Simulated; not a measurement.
# Hg6Sc2, PBE: a self-consistent calculation at fixed positions

Program: an electronic-structure code (development build), plane waves with its own PAW datasets. The cell matches entry 1522353 of the Crystallography Open Database, at 0.979 times its volume per atom.

## Input

Lengths are in Å, energies in eV and positions fractional. Keys for the starting density, mixing and convergence are left out.

```yaml
crystal:
  lattice:
    - [6.324586, 0.0, 0.0]
    - [-3.162293, 5.477256, 0.0]
    - [0.0, 0.0, 4.728792]
  atoms:
    - { symbol: Hg, position: [0.833, 0.666, 0.25] }
    - { symbol: Hg, position: [0.167, 0.833, 0.75] }
    - { symbol: Hg, position: [0.334, 0.167, 0.25] }
    - { symbol: Hg, position: [0.167, 0.334, 0.75] }
    - { symbol: Hg, position: [0.833, 0.167, 0.25] }
    - { symbol: Hg, position: [0.666, 0.833, 0.75] }
    - { symbol: Sc, position: [0.3333, 0.6667, 0.25] }
    - { symbol: Sc, position: [0.6666, 0.3333, 0.75] }
kpoints:
  mp_grid: { grid: [4, 4, 4], shift: [0.0, 0.0, 0.0] }
magnetization:
  spin_polarized: false
scf:
  occupations: { method: fermi_dirac }
  lower_state_search: "off"
hamiltonian:
  pseudopotentials: { kind: paw }
  xc: pbe
basis:
  ecutwfc: 420
```

## Result

- Free energy: -87154.1336 eV per cell, -10894.2667 eV per atom (its zero depends on the PAW datasets)
- Energy extrapolated to zero smearing: -87154.0730 eV per cell
- Valence electrons: 142
- k-points at the start of the run: 21
- Spin: not polarised

Electrons near each atom are the smooth valence density's integral over a sphere (radii in Å: Hg 1.40, Sc 1.40). The spheres may overlap, only waves up to 11 Å⁻¹ are summed, and the values aren't ionic charges.

| Atom | Electrons |
|---|---|
| Hg 1 | 18.69 |
| Hg 2 | 18.69 |
| Hg 3 | 18.69 |
| Hg 4 | 18.69 |
| Hg 5 | 18.69 |
| Hg 6 | 18.69 |
| Sc 7 | 9.47 |
| Sc 8 | 9.47 |

Long-wave Fourier components of the smooth valence density, as its integral over the cell times exp(-iG·r), in electrons:

| h k l | d, Å | Re | Im |
|---|---|---|---|
| 0 1 0 | 5.477 | 7.88 | 0.00 |
| 1 0 0 | 5.477 | 7.88 | 0.00 |
| 1 -1 0 | 5.477 | 7.88 | 0.00 |
| 0 1 1 | 3.579 | -12.3 | 0.00 |
| 0 1 -1 | 3.579 | 12.3 | 0.00 |
| 1 0 1 | 3.579 | 12.3 | 0.00 |
| 1 0 -1 | 3.579 | -12.3 | 0.00 |
| 1 -1 1 | 3.579 | -12.3 | 0.00 |
| 1 -1 -1 | 3.579 | 12.3 | 0.00 |
| 1 1 0 | 3.162 | -13.0 | 0.00 |
| 1 -2 0 | 3.162 | -13.0 | 0.00 |
| 2 -1 0 | 3.162 | -13.0 | 0.01 |
| 0 2 0 | 2.739 | -40.2 | 0.00 |
| 2 0 0 | 2.739 | -40.2 | 0.00 |

This state isn't known to be the ground state.
